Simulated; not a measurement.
# Li4Cu4O12, PBE: a self-consistent calculation at fixed positions

Program: an electronic-structure code (development build), plane waves with its own PAW datasets. The cell is a known structure type with other elements put in, at an estimated volume. It was generated, and needn't be a real material.

## Input

Lengths are in Å, energies in eV and positions fractional. Keys for the starting density, mixing and convergence are left out.

```yaml
crystal:
  lattice:
    - [2.47312229, 4.28356822, 0.0]
    - [-4.94624458, 8.56713645, 0.0]
    - [0.0, -2.85571215, 4.82448474]
  atoms:
    - { symbol: Li, position: [0.357, 0.1785, 0.071] }
    - { symbol: Li, position: [0.357, 0.6785, 0.071] }
    - { symbol: Li, position: [0.643, 0.3215, 0.929] }
    - { symbol: Li, position: [0.643, 0.8215, 0.929] }
    - { symbol: Cu, position: [0.1494, 0.0747, 0.4482] }
    - { symbol: Cu, position: [0.1494, 0.5747, 0.4482] }
    - { symbol: Cu, position: [0.8506, 0.4253, 0.5518] }
    - { symbol: Cu, position: [0.8506, 0.9253, 0.5518] }
    - { symbol: O, position: [0.545, 0.4905, 0.717] }
    - { symbol: O, position: [0.545, 0.9905, 0.717] }
    - { symbol: O, position: [0.191, 0.2725, 0.717] }
    - { symbol: O, position: [0.191, 0.7725, 0.717] }
    - { symbol: O, position: [0.981, 0.0955, 0.717] }
    - { symbol: O, position: [0.981, 0.5955, 0.717] }
    - { symbol: O, position: [0.455, 0.0095, 0.283] }
    - { symbol: O, position: [0.455, 0.5095, 0.283] }
    - { symbol: O, position: [0.809, 0.2275, 0.283] }
    - { symbol: O, position: [0.809, 0.7275, 0.283] }
    - { symbol: O, position: [0.019, 0.4045, 0.283] }
    - { symbol: O, position: [0.019, 0.9045, 0.283] }
kpoints:
  mp_grid: { grid: [5, 3, 4], shift: [0.0, 0.5, 0.5] }
magnetization:
  spin_polarized: true
scf:
  occupations: { method: fermi_dirac }
hamiltonian:
  pseudopotentials: { kind: paw }
  xc: pbe
basis:
  ecutwfc: 420
```

## Result

- Free energy: -34108.6324 eV per cell, -1705.4316 eV per atom (its zero depends on the PAW datasets)
- Energy extrapolated to zero smearing: -34108.5706 eV per cell
- Valence electrons: 160
- k-points at the start of the run: 30
- Spin: collinear, with every site's spin moment under 0.01 μB

Electrons near each atom are the smooth valence density's integral over a sphere (radii in Å: Li 1.40, Cu 1.40, O 0.95). The spheres may overlap, only waves up to 11 Å⁻¹ are summed, and the values aren't ionic charges.

| Atom | Electrons |
|---|---|
| Li 1 | 2.88 |
| Li 2 | 2.88 |
| Li 3 | 2.88 |
| Li 4 | 2.88 |
| Cu 5 | 20.29 |
| Cu 6 | 20.29 |
| Cu 7 | 20.29 |
| Cu 8 | 20.29 |
| O 9 | 5.55 |
| O 10 | 5.55 |
| O 11 | 5.55 |
| O 12 | 5.55 |
| O 13 | 5.55 |
| O 14 | 5.55 |
| O 15 | 5.55 |
| O 16 | 5.55 |
| O 17 | 5.55 |
| O 18 | 5.55 |
| O 19 | 5.55 |
| O 20 | 5.55 |

Long-wave Fourier components of the smooth valence density, as its integral over the cell times exp(-iG·r), in electrons:

| h k l | d, Å | Re | Im |
|---|---|---|---|
| 0 0 1 | 4.824 | -68.0 | 0.00 |
| 0 2 0 | 4.107 | 40.4 | 0.00 |
| 1 0 0 | 4.107 | 40.4 | 0.00 |
| 1 2 -1 | 4.107 | 40.4 | 0.00 |
| 0 2 -1 | 3.686 | -32.3 | 0.00 |
| 1 0 -1 | 3.686 | -32.3 | 0.00 |
| 1 2 0 | 3.686 | -32.3 | 0.00 |
| 0 2 1 | 2.764 | -43.9 | 0.00 |
| 1 0 1 | 2.764 | -43.9 | 0.00 |
| 1 2 -2 | 2.764 | -43.9 | 0.00 |
| 1 -2 0 | 2.473 | 39.0 | 0.00 |
| 1 4 -1 | 2.473 | 39.0 | 0.00 |
| 2 2 -1 | 2.473 | 39.0 | 0.00 |
| 0 0 2 | 2.412 | 3.96 | 0.00 |

This state isn't known to be the ground state.
